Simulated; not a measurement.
# S8Dy4Cu4, PBE: a self-consistent calculation at fixed positions

Program: an electronic-structure code (development build), plane waves with its own PAW datasets. The cell is strained, with displaced atoms. It was generated, and needn't be a real material.

## Input

Lengths are in Å, energies in eV and positions fractional. Keys for the starting density, mixing and convergence are left out.

```yaml
crystal:
  lattice:
    - [13.49662, 0.013722, -0.028681]
    - [0.004068, 3.998772, 0.00477]
    - [-0.013404, 0.007521, 6.350527]
  atoms:
    - { symbol: S, position: [0.288305, 0.249183, 0.226911] }
    - { symbol: S, position: [0.206396, 0.749612, 0.73069] }
    - { symbol: S, position: [0.788023, 0.241011, 0.275506] }
    - { symbol: S, position: [0.707425, 0.754831, 0.778536] }
    - { symbol: S, position: [0.465043, 0.249721, 0.761939] }
    - { symbol: S, position: [0.036169, 0.75449, 0.255682] }
    - { symbol: S, position: [0.963791, 0.259649, 0.733301] }
    - { symbol: S, position: [0.540338, 0.757979, 0.227287] }
    - { symbol: Dy, position: [0.140022, 0.268542, 0.480884] }
    - { symbol: Dy, position: [0.364732, 0.773561, 0.995377] }
    - { symbol: Dy, position: [0.637805, 0.249862, 0.0144] }
    - { symbol: Dy, position: [0.865788, 0.763843, 0.506739] }
    - { symbol: Cu, position: [0.455435, 0.272078, 0.390598] }
    - { symbol: Cu, position: [0.048744, 0.75621, 0.890945] }
    - { symbol: Cu, position: [0.946959, 0.236434, 0.126571] }
    - { symbol: Cu, position: [0.552713, 0.744264, 0.595161] }
kpoints:
  mp_grid: { grid: [2, 5, 3], shift: [0.5, 0.0, 0.5] }
magnetization:
  spin_polarized: false
scf:
  occupations: { method: fermi_dirac }
  lower_state_search: "off"
hamiltonian:
  pseudopotentials: { kind: paw }
  xc: pbe
basis:
  ecutwfc: 420
```

## Result

- Free energy: -76144.4452 eV per cell, -4759.0278 eV per atom (its zero depends on the PAW datasets)
- Energy extrapolated to zero smearing: -76142.9256 eV per cell
- Valence electrons: 204
- k-points at the start of the run: 15
- Spin: not polarised

Electrons near each atom are the smooth valence density's integral over a sphere (radii in Å: S 1.32, Dy 1.40, Cu 1.40). The spheres may overlap, only waves up to 11 Å⁻¹ are summed, and the values aren't ionic charges.

| Atom | Electrons |
|---|---|
| S 1 | 5.43 |
| S 2 | 5.40 |
| S 3 | 5.44 |
| S 4 | 5.40 |
| S 5 | 5.39 |
| S 6 | 5.44 |
| S 7 | 5.39 |
| S 8 | 5.44 |
| Dy 9 | 17.91 |
| Dy 10 | 17.89 |
| Dy 11 | 17.94 |
| Dy 12 | 17.89 |
| Cu 13 | 18.42 |
| Cu 14 | 18.47 |
| Cu 15 | 18.44 |
| Cu 16 | 18.44 |

Long-wave Fourier components of the smooth valence density, as its integral over the cell times exp(-iG·r), in electrons:

| h k l | d, Å | Re | Im |
|---|---|---|---|
| 1 0 0 | 13.496 | -0.21 | 1.34 |
| 2 0 0 | 6.748 | 47.5 | -1.32 |
| 0 0 1 | 6.351 | -1.55 | -5.09 |
| 1 0 -1 | 5.756 | 3.43 | -0.50 |
| 1 0 1 | 5.737 | 4.82 | -0.69 |
| 2 0 -1 | 4.635 | -23.1 | 2.27 |
| 2 0 1 | 4.615 | 19.6 | -0.62 |
| 3 0 0 | 4.499 | -1.13 | 3.43 |
| 0 1 0 | 3.999 | 1.41 | 0.04 |
| 1 1 0 | 3.836 | 2.88 | 2.32 |
| 1 -1 0 | 3.832 | 2.26 | 0.90 |
| 3 0 -1 | 3.678 | 74.8 | -5.82 |
| 3 0 1 | 3.664 | 79.5 | -2.45 |
| 2 1 0 | 3.443 | -7.26 | 5.60 |

This state isn't known to be the ground state.
